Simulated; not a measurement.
# F4Re4, a composed functional: a self-consistent calculation at fixed positions

Program: an electronic-structure code (development build), plane waves with its own PAW datasets. The cell is a known structure type with other elements put in, at an estimated volume. It was generated, and needn't be a real material.

## Input

Lengths are in Å, energies in eV and positions fractional. Keys for the starting density, mixing and convergence are left out.

```yaml
crystal:
  lattice:
    - [5.12965173, 0.0, 0.0]
    - [0.0, 4.7804579, 0.0]
    - [0.0, 0.0, 4.14056101]
  atoms:
    - { symbol: F, position: [0.868, 0.082, 0.25] }
    - { symbol: F, position: [0.132, 0.918, 0.75] }
    - { symbol: F, position: [0.868, 0.418, 0.75] }
    - { symbol: F, position: [0.132, 0.582, 0.25] }
    - { symbol: Re, position: [0.231, 0.014, 0.25] }
    - { symbol: Re, position: [0.769, 0.986, 0.75] }
    - { symbol: Re, position: [0.231, 0.486, 0.75] }
    - { symbol: Re, position: [0.769, 0.514, 0.25] }
kpoints:
  mp_grid: { grid: [4, 4, 4], shift: [0.0, 0.0, 0.0] }
magnetization:
  spin_polarized: false
scf:
  occupations: { method: gaussian, width: 0.0884 }
  lower_state_search: "off"
hamiltonian:
  pseudopotentials: { kind: paw }
  xc:
    exchange: { pbe: { weight: 1.0, kappa: 0.634, mu: 0.143 } }
    correlation: pbesol
basis:
  ecutwfc: 420
```

## Result

- Free energy: -46242.2699 eV per cell, -5780.2837 eV per atom (its zero depends on the PAW datasets)
- Energy extrapolated to zero smearing: -46242.2500 eV per cell
- Valence electrons: 88
- k-points at the start of the run: 27
- Spin: not polarised

Electrons near each atom are the smooth valence density's integral over a sphere (radii in Å: F 0.96, Re 1.40). The spheres may overlap, only waves up to 11 Å⁻¹ are summed, and the values aren't ionic charges.

| Atom | Electrons |
|---|---|
| F 1 | 6.88 |
| F 2 | 6.88 |
| F 3 | 6.88 |
| F 4 | 6.88 |
| Re 5 | 13.70 |
| Re 6 | 13.70 |
| Re 7 | 13.70 |
| Re 8 | 13.70 |

Long-wave Fourier components of the smooth valence density, as its integral over the cell times exp(-iG·r), in electrons:

| h k l | d, Å | Re | Im |
|---|---|---|---|
| 1 0 0 | 5.130 | 22.4 | 0.00 |
| 1 1 0 | 3.497 | 4.55 | 0.00 |
| 1 -1 0 | 3.497 | -4.55 | 0.00 |
| 1 1 1 | 2.672 | -15.6 | 0.00 |
| 1 1 -1 | 2.672 | 15.6 | 0.00 |
| 1 -1 1 | 2.672 | -15.6 | 0.00 |
| 1 -1 -1 | 2.672 | 15.6 | 0.00 |
| 2 0 0 | 2.565 | -28.1 | 0.00 |
| 0 2 0 | 2.390 | 33.2 | 0.00 |
| 2 1 0 | 2.260 | 7.92 | 0.00 |
| 2 -1 0 | 2.260 | -7.92 | 0.00 |
| 1 2 0 | 2.167 | 8.56 | 0.00 |
| 1 -2 0 | 2.167 | 8.56 | 0.00 |
| 0 0 2 | 2.070 | -35.7 | 0.00 |

This state isn't known to be the ground state.
